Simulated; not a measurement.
# LaO6Ba2Ru, r2SCAN: a self-consistent calculation at fixed positions

Program: an electronic-structure code (development build), plane waves with its own PAW datasets. The cell is a slab in vacuum. It was generated, and needn't be a real material.

## Input

Lengths are in Å, energies in eV and positions fractional. Keys for the starting density, mixing and convergence are left out.

```yaml
crystal:
  lattice:
    - [5.98447, 0.0, 0.0]
    - [2.908104, -5.252632, 0.0]
    - [0.0, 0.0, 13.25952]
  atoms:
    - { symbol: La, position: [0.790357, 0.325337, 0.324317] }
    - { symbol: O, position: [0.223243, 0.366016, 0.060442] }
    - { symbol: O, position: [0.025095, 0.933588, 0.225833] }
    - { symbol: O, position: [0.023482, 0.443562, 0.231994] }
    - { symbol: O, position: [0.264863, 0.777709, 0.042847] }
    - { symbol: Ba, position: [0.813254, 0.265588, 0.063389] }
    - { symbol: Ba, position: [0.434775, 0.986014, 0.24098] }
    - { symbol: Ru, position: [0.156407, 0.62069, 0.139797] }
    - { symbol: O, position: [0.43786, 0.491084, 0.205032] }
    - { symbol: O, position: [0.790385, 0.822183, 0.058684] }
kpoints:
  mp_grid: { grid: [4, 4, 1], shift: [0.5, 0.5, 0.0] }
magnetization:
  spin_polarized: false
scf:
  occupations: { method: methfessel_paxton, width: 0.0544 }
  lower_state_search: "off"
hamiltonian:
  pseudopotentials: { kind: paw }
  xc: r2scan
basis:
  ecutwfc: 500
```

## Result

- Free energy: -27496.2815 eV per cell, -2749.6281 eV per atom (its zero depends on the PAW datasets)
- Energy extrapolated to zero smearing: -27496.2800 eV per cell
- Valence electrons: 83
- k-points at the start of the run: 8
- Spin: not polarised

Electrons near each atom are the smooth valence density's integral over a sphere (radii in Å: La 1.40, O 0.95, Ba 1.40, Ru 1.40). The spheres may overlap, only waves up to 11 Å⁻¹ are summed, and the values aren't ionic charges.

| Atom | Electrons |
|---|---|
| La 1 | 8.28 |
| O 2 | 5.70 |
| O 3 | 5.67 |
| O 4 | 5.70 |
| O 5 | 5.57 |
| Ba 6 | 7.33 |
| Ba 7 | 7.35 |
| Ru 8 | 16.62 |
| O 9 | 5.87 |
| O 10 | 5.48 |

Long-wave Fourier components of the smooth valence density, as the integral over the cell of the density times exp(-iG·r), in electrons:

| h k l | d, Å | Re | Im |
|---|---|---|---|
| 0 0 1 | 13.259 | 34.7 | -57.4 |
| 0 0 2 | 6.630 | -12.5 | -30.3 |
| 0 1 0 | 5.253 | -12.7 | 3.12 |
| 1 0 0 | 5.236 | 13.4 | -9.74 |
| 1 1 0 | 5.164 | 8.86 | 9.58 |
| 0 1 1 | 4.883 | -5.17 | 18.4 |
| 0 1 -1 | 4.883 | -7.03 | -0.74 |
| 1 0 1 | 4.870 | -0.21 | -19.6 |
| 1 0 -1 | 4.870 | 14.6 | -1.59 |
| 1 1 1 | 4.812 | 7.93 | 6.56 |
| 1 1 -1 | 4.812 | -3.71 | 18.3 |
| 0 0 3 | 4.420 | -2.67 | -4.34 |
| 0 1 2 | 4.117 | 13.8 | 11.6 |
| 0 1 -2 | 4.117 | -9.22 | -5.74 |

This state isn't known to be the ground state.
